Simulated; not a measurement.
# N, BLYP: a self-consistent calculation at fixed positions

Program: an electronic-structure code (development build), plane waves with its own PAW datasets. The cell is a known structure type with other elements put in, at an estimated volume. It was generated, and needn't be a real material.

## Input

Lengths are in Å, energies in eV and positions fractional. Keys for the starting density, mixing and convergence are left out.

```yaml
crystal:
  lattice:
    - [0.0, 1.676568, 1.676568]
    - [1.676568, 0.0, 1.676568]
    - [1.676568, 1.676568, 0.0]
  atoms:
    - { symbol: "N", position: [0.0, 0.0, 0.0] }
kpoints:
  mp_grid: { grid: [9, 9, 9], shift: [0.0, 0.0, 0.0] }
magnetization:
  spin_polarized: false
scf:
  occupations: { method: fermi_dirac, width: 0.0135 }
  lower_state_search: "off"
hamiltonian:
  pseudopotentials: { kind: paw }
  xc: blyp
basis:
  ecutwfc: 420
```

## Result

- Free energy: -380.6463 eV per cell, -380.6463 eV per atom (its zero depends on the PAW datasets)
- Energy extrapolated to zero smearing: -380.6452 eV per cell
- Valence electrons: 5
- k-points at the start of the run: 35
- Spin: not polarised

Electrons near each atom are the smooth valence density's integral over a sphere (radii in Å: N 1.02). The spheres may overlap, only waves up to 11 Å⁻¹ are summed, and the values aren't ionic charges.

| Atom | Electrons |
|---|---|
| N 1 | 4.11 |

Long-wave Fourier components of the smooth valence density, as its integral over the cell times exp(-iG·r), in electrons:

| h k l | d, Å | Re | Im |
|---|---|---|---|
| 0 0 1 | 1.936 | 1.78 | 0.00 |
| 0 1 0 | 1.936 | 1.78 | 0.00 |
| 1 0 0 | 1.936 | 1.78 | 0.00 |
| 1 1 1 | 1.936 | 1.78 | 0.00 |
| 0 1 1 | 1.677 | 1.32 | 0.00 |
| 1 0 1 | 1.677 | 1.32 | 0.00 |
| 1 1 0 | 1.677 | 1.32 | 0.00 |
| 0 1 -1 | 1.185 | 0.46 | 0.00 |
| 1 0 -1 | 1.185 | 0.46 | 0.00 |
| 1 1 2 | 1.185 | 0.46 | 0.00 |
| 1 2 1 | 1.185 | 0.46 | 0.00 |
| 1 -1 0 | 1.185 | 0.46 | 0.00 |
| 2 1 1 | 1.185 | 0.46 | 0.00 |
| 0 1 2 | 1.011 | 0.21 | 0.00 |

This state isn't known to be the ground state.
